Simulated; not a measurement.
# Rh6Sn4Mg, revPBE: a self-consistent calculation at fixed positions

Program: an electronic-structure code (development build), plane waves with its own PAW datasets. The cell is a known structure type with other elements put in, at an estimated volume. It was generated, and needn't be a real material.

## Input

Lengths are in Å, energies in eV and positions fractional. Keys for the starting density, mixing and convergence are left out.

```yaml
crystal:
  lattice:
    - [3.736836, 6.472386, 0.0]
    - [-3.736836, 6.472386, 0.0]
    - [0.0, 0.0, 3.74162]
  atoms:
    - { symbol: Rh, position: [0.1925, 0.615, 0.5] }
    - { symbol: Rh, position: [0.615, 0.1925, 0.5] }
    - { symbol: Rh, position: [0.1925, 0.1925, 0.5] }
    - { symbol: Rh, position: [0.5344, 0.9312, 0.0] }
    - { symbol: Rh, position: [0.9312, 0.5344, 0.0] }
    - { symbol: Rh, position: [0.5344, 0.5344, 0.0] }
    - { symbol: Sn, position: [0.3333, 0.3334, 0.0] }
    - { symbol: Mg, position: [0.0, 0.0, 0.0] }
    - { symbol: Sn, position: [0.814, 0.372, 0.5] }
    - { symbol: Sn, position: [0.372, 0.814, 0.5] }
    - { symbol: Sn, position: [0.814, 0.814, 0.5] }
kpoints:
  mp_grid: { grid: [3, 3, 5], shift: [0.0, 0.0, 0.0] }
magnetization:
  spin_polarized: false
scf:
  occupations: { method: gaussian, width: 0.014 }
  lower_state_search: "off"
hamiltonian:
  pseudopotentials: { kind: paw }
  xc: revpbe
basis:
  ecutwfc: 420
```

## Result

- Free energy: -64498.3002 eV per cell, -5863.4818 eV per atom (its zero depends on the PAW datasets)
- Energy extrapolated to zero smearing: -64498.2997 eV per cell
- Valence electrons: 168
- k-points at the start of the run: 12
- Spin: not polarised

Electrons near each atom are the smooth valence density's integral over a sphere (radii in Å: Rh 1.40, Sn 1.40, Mg 1.40). The spheres may overlap, only waves up to 11 Å⁻¹ are summed, and the values aren't ionic charges.

| Atom | Electrons |
|---|---|
| Rh 1 | 16.53 |
| Rh 2 | 16.53 |
| Rh 3 | 16.53 |
| Rh 4 | 16.49 |
| Rh 5 | 16.49 |
| Rh 6 | 16.49 |
| Sn 7 | 12.79 |
| Mg 8 | 8.83 |
| Sn 9 | 12.76 |
| Sn 10 | 12.76 |
| Sn 11 | 12.76 |

Long-wave Fourier components of the smooth valence density, as its integral over the cell times exp(-iG·r), in electrons:

| h k l | d, Å | Re | Im |
|---|---|---|---|
| 0 1 0 | 6.472 | -12.7 | -2.42 |
| 1 0 0 | 6.472 | -12.7 | -2.42 |
| 1 1 0 | 6.472 | -12.7 | 2.42 |
| 0 0 1 | 3.742 | -11.5 | 0.00 |
| 1 -1 0 | 3.737 | -8.17 | 0.01 |
| 1 2 0 | 3.737 | -8.17 | -0.01 |
| 2 1 0 | 3.737 | -8.17 | 0.00 |
| 0 1 1 | 3.239 | -9.35 | 6.24 |
| 0 1 -1 | 3.239 | -9.35 | 6.24 |
| 1 0 1 | 3.239 | -9.35 | 6.23 |
| 1 0 -1 | 3.239 | -9.35 | 6.23 |
| 1 1 1 | 3.239 | -9.35 | -6.23 |
| 1 1 -1 | 3.239 | -9.35 | -6.23 |
| 0 2 0 | 3.236 | 2.97 | 1.27 |

This state isn't known to be the ground state.
